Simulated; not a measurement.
# Ni2P2Pr, PBE +U: a self-consistent calculation at fixed positions

Program: an electronic-structure code (development build), plane waves with its own PAW datasets. The cell is strained, with displaced atoms. It was generated, and needn't be a real material.

## Input

Lengths are in Å, energies in eV and positions fractional. Keys for the starting density, mixing and convergence are left out.

```yaml
crystal:
  lattice:
    - [-0.006038, 3.980253, -0.019441]
    - [3.838588, -0.006038, -0.088377]
    - [2.02242, 2.010458, -4.678315]
  atoms:
    - { symbol: Ni, position: [0.744468, 0.21744, 0.507483], spin: 2.0 }
    - { symbol: Ni, position: [0.235612, 0.790394, 0.476764], spin: 2.0 }
    - { symbol: P, position: [0.333223, 0.364291, 0.269624] }
    - { symbol: P, position: [0.661022, 0.657341, 0.743174] }
    - { symbol: Pr, position: [0.981019, 0.003186, 0.011016], spin: 2.0 }
kpoints:
  mp_grid: { grid: [5, 5, 4], shift: [0.0, 0.5, 0.0] }
magnetization:
  spin_polarized: true
scf:
  occupations: { method: fermi_dirac, width: 0.0786 }
hamiltonian:
  pseudopotentials: { kind: paw }
  xc: pbe
  hubbard:
    projectors: all-electron-ortho-atomic
    sites:
      - { species: Ni, l: d, u_eff: 4.9 }
      - { species: Pr, l: f, u_eff: 4.63 }
basis:
  ecutwfc: 420
```

## Result

- Free energy: -20124.1714 eV per cell, -4024.8343 eV per atom (its zero depends on the PAW datasets)
- Energy extrapolated to zero smearing: -20124.1564 eV per cell
- Valence electrons: 59
- k-points at the start of the run: 51
- Spin: collinear
- Total spin moment of the cell: about 2.0 μB

Electrons near each atom are the smooth valence density's integral over a sphere (radii in Å: Ni 1.38, P 1.39, Pr 1.40). The spheres may overlap, only waves up to 11 Å⁻¹ are summed, and the values aren't ionic charges. The spin moments are the program's own, from other spheres that don't overlap.

| Atom | Electrons | Spin moment, μB |
|---|---|---|
| Ni 1 | 18.52 | -0.01 |
| Ni 2 | 18.55 | -0.01 |
| P 3 | 5.33 | -0.01 |
| P 4 | 5.31 | -0.01 |
| Pr 5 | 10.53 | 1.96 |

Long-wave Fourier components of the smooth valence density, as its integral over the cell times exp(-iG·r), in electrons:

| h k l | d, Å | Re | Im |
|---|---|---|---|
| 0 0 1 | 4.621 | -23.4 | -2.16 |
| 1 0 1 | 3.669 | -0.63 | 0.04 |
| 1 0 0 | 3.642 | 5.34 | 0.87 |
| 0 1 1 | 3.602 | -0.57 | -0.34 |
| 0 1 0 | 3.486 | 10.6 | -0.10 |
| 1 -1 0 | 2.767 | -17.7 | -1.29 |
| 1 1 1 | 2.757 | -18.4 | -2.41 |
| 0 1 2 | 2.458 | 6.28 | -0.78 |
| 1 0 2 | 2.448 | 10.6 | 0.72 |
| 1 0 -1 | 2.424 | 7.24 | 0.85 |
| 1 1 2 | 2.410 | 28.2 | 3.12 |
| 1 -1 -1 | 2.401 | 27.2 | 1.62 |
| 0 1 -1 | 2.350 | -2.65 | 0.70 |
| 1 -1 1 | 2.347 | 25.7 | 3.29 |

This state isn't known to be the ground state. An open f shell has many self-consistent states, and a run often ends in a higher one.
